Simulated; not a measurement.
# RuO3La, BLYP +U with spin-orbit coupling: a self-consistent calculation at fixed positions

Program: an electronic-structure code (development build), plane waves with its own PAW datasets. The cell is a known structure type with other elements put in, at an estimated volume. It was generated, and needn't be a real material.

## Input

Lengths are in Å, energies in eV and positions fractional. Keys for the starting density, mixing and convergence are left out.

```yaml
crystal:
  lattice:
    - [3.961923, 0.0, 0.0]
    - [0.0, 3.961923, 0.0]
    - [0.0, 0.0, 3.961923]
  atoms:
    - { symbol: Ru, position: [0.5, 0.5, 0.5], spin: 2, spin_axis: [0.0, 0.0, 1.0] }
    - { symbol: O, position: [0.5, 0.5, 0.0] }
    - { symbol: O, position: [0.0, 0.5, 0.5] }
    - { symbol: O, position: [0.5, 0.0, 0.5] }
    - { symbol: La, position: [0.0, 0.0, 0.0] }
kpoints:
  mp_grid: { grid: [5, 5, 5], shift: [0.0, 0.0, 0.0] }
magnetization:
  noncollinear: true
  spin_orbit: true
scf:
  occupations: { method: fermi_dirac }
hamiltonian:
  pseudopotentials: { kind: paw_fr }
  xc: blyp
  hubbard:
    projectors: all-electron-ortho-atomic
    sites: [{ species: Ru, l: d, u_eff: 3.67 }]
basis:
  ecutwfc: 420
```

## Result

- Free energy: -13876.5226 eV per cell, -2775.3045 eV per atom (its zero depends on the PAW datasets)
- Energy extrapolated to zero smearing: -13876.5127 eV per cell
- Valence electrons: 45
- k-points at the start of the run: 18
- Spin: spinor wavefunctions
- Total spin moment of the cell: about (0.0, 0.0, 0.1) μB

Electrons near each atom are the smooth valence density's integral over a sphere (radii in Å: Ru 1.40, O 0.95, La 1.40). The spheres may overlap, only waves up to 11 Å⁻¹ are summed, and the values aren't ionic charges. The spin moments are the program's own, under a smooth weight round each atom that overlaps its neighbours', so an atom can show some of a neighbour's spin and they needn't add up to the total.

| Atom | Electrons | Spin moment (x, y, z), μB |
|---|---|---|
| Ru 1 | 15.92 | 0.00, 0.00, 0.10 |
| O 2 | 5.77 | 0.00, 0.00, 0.09 |
| O 3 | 5.77 | 0.00, 0.00, -0.01 |
| O 4 | 5.77 | 0.00, 0.00, -0.01 |
| La 5 | 8.07 | 0.00, 0.00, 0.00 |

Eigenvalues of the Hubbard occupation matrices (spin and orbital together):

- Ru 1 4d: 0.26 0.34 0.34 0.34 0.34 0.96 0.96 0.97 0.98 0.98

Long-wave Fourier components of the smooth valence density, as its integral over the cell times exp(-iG·r), in electrons:

| h k l | d, Å | Re | Im |
|---|---|---|---|
| 0 0 1 | 3.962 | -11.0 | 0.00 |
| 0 1 0 | 3.962 | -11.0 | 0.00 |
| 1 0 0 | 3.962 | -11.0 | 0.00 |
| 0 1 1 | 2.801 | 8.19 | 0.00 |
| 0 1 -1 | 2.801 | 8.19 | 0.00 |
| 1 0 1 | 2.801 | 8.19 | 0.00 |
| 1 0 -1 | 2.801 | 8.19 | 0.00 |
| 1 1 0 | 2.801 | 8.19 | 0.00 |
| 1 -1 0 | 2.801 | 8.19 | 0.00 |
| 1 1 1 | 2.287 | 5.91 | 0.00 |
| 1 1 -1 | 2.287 | 5.91 | 0.00 |
| 1 -1 1 | 2.287 | 5.91 | 0.00 |
| 1 -1 -1 | 2.287 | 5.91 | 0.00 |
| 0 0 2 | 1.981 | 16.0 | 0.00 |

A later search on this cell and these settings reached a lower state, so the state above isn't the ground state.
